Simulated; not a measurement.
# RuHgCl6K2Ca2Al4, PBE: a self-consistent calculation at fixed positions

Program: an electronic-structure code (development build), plane waves with its own PAW datasets. The cell is a stack of two films. It was generated, and needn't be a real material.

## Input

Lengths are in Å, energies in eV and positions fractional. Keys for the starting density, mixing and convergence are left out.

```yaml
crystal:
  lattice:
    - [6.303905, 0.093651, -0.036922]
    - [3.01082, -5.401735, -0.053598]
    - [-0.068062, 0.076044, 11.732629]
  atoms:
    - { symbol: Ru, position: [0.408927, 0.756534, 0.072559] }
    - { symbol: Hg, position: [0.73727, 0.096286, 0.383573] }
    - { symbol: Cl, position: [0.016764, 0.962748, 0.252579] }
    - { symbol: Cl, position: [0.44314, 0.244035, 0.521875] }
    - { symbol: K, position: [0.389726, 0.760988, 0.542728] }
    - { symbol: K, position: [0.067835, 0.425962, 0.2291] }
    - { symbol: Cl, position: [0.548365, 0.903063, 0.207346] }
    - { symbol: Cl, position: [0.546883, 0.479593, 0.206606] }
    - { symbol: Cl, position: [0.910296, 0.279079, 0.56146] }
    - { symbol: Cl, position: [0.906709, 0.729363, 0.559131] }
    - { symbol: Ca, position: [0.896814, 0.529237, 0.806574] }
    - { symbol: Ca, position: [0.558881, 0.197769, 0.731691] }
    - { symbol: Al, position: [0.387317, 0.040967, 0.919281] }
    - { symbol: Al, position: [0.896843, 0.027119, 0.918786] }
    - { symbol: Al, position: [0.400743, 0.531243, 0.917389] }
    - { symbol: Al, position: [0.228545, 0.871289, 0.772533] }
kpoints:
  mp_grid: { grid: [3, 4, 2], shift: [0.0, 0.5, 0.5] }
magnetization:
  spin_polarized: false
scf:
  occupations: { method: fermi_dirac }
  lower_state_search: "off"
hamiltonian:
  pseudopotentials: { kind: paw }
  xc: pbe
basis:
  ecutwfc: 420
```

## Result

- Free energy: -35034.5915 eV per cell, -2189.6620 eV per atom (its zero depends on the PAW datasets)
- Energy extrapolated to zero smearing: -35034.4655 eV per cell
- Valence electrons: 128
- k-points at the start of the run: 12
- Spin: not polarised

Electrons near each atom are the smooth valence density's integral over a sphere (radii in Å: Ru 1.40, Hg 1.40, Cl 1.28, K 1.40, Ca 1.40, Al 1.40). The spheres may overlap, only waves up to 11 Å⁻¹ are summed, and the values aren't ionic charges.

| Atom | Electrons |
|---|---|
| Ru 1 | 15.41 |
| Hg 2 | 18.76 |
| Cl 3 | 6.36 |
| Cl 4 | 6.36 |
| K 5 | 7.87 |
| K 6 | 7.82 |
| Cl 7 | 6.40 |
| Cl 8 | 6.38 |
| Cl 9 | 6.23 |
| Cl 10 | 6.22 |
| Ca 11 | 8.33 |
| Ca 12 | 8.58 |
| Al 13 | 2.09 |
| Al 14 | 1.85 |
| Al 15 | 2.25 |
| Al 16 | 2.09 |

Long-wave Fourier components of the smooth valence density, as its integral over the cell times exp(-iG·r), in electrons:

| h k l | d, Å | Re | Im |
|---|---|---|---|
| 0 0 1 | 11.731 | -13.5 | -14.7 |
| 0 0 2 | 5.866 | -5.10 | -5.94 |
| 1 0 0 | 5.552 | -15.2 | 13.8 |
| 0 1 0 | 5.446 | 9.48 | 0.88 |
| 1 1 0 | 5.359 | 10.8 | 3.38 |
| 1 0 -1 | 5.026 | -9.72 | -21.2 |
| 1 0 1 | 5.011 | -5.94 | -13.9 |
| 0 1 -1 | 4.965 | -15.1 | 29.5 |
| 0 1 1 | 4.915 | -7.26 | 8.09 |
| 1 1 -1 | 4.905 | -2.28 | -10.9 |
| 1 1 1 | 4.843 | -2.41 | -32.4 |
| 1 0 -2 | 4.040 | 9.43 | -20.2 |
| 1 0 2 | 4.024 | -28.7 | 4.52 |
| 0 1 -2 | 4.018 | -12.5 | 0.47 |

This state isn't known to be the ground state.
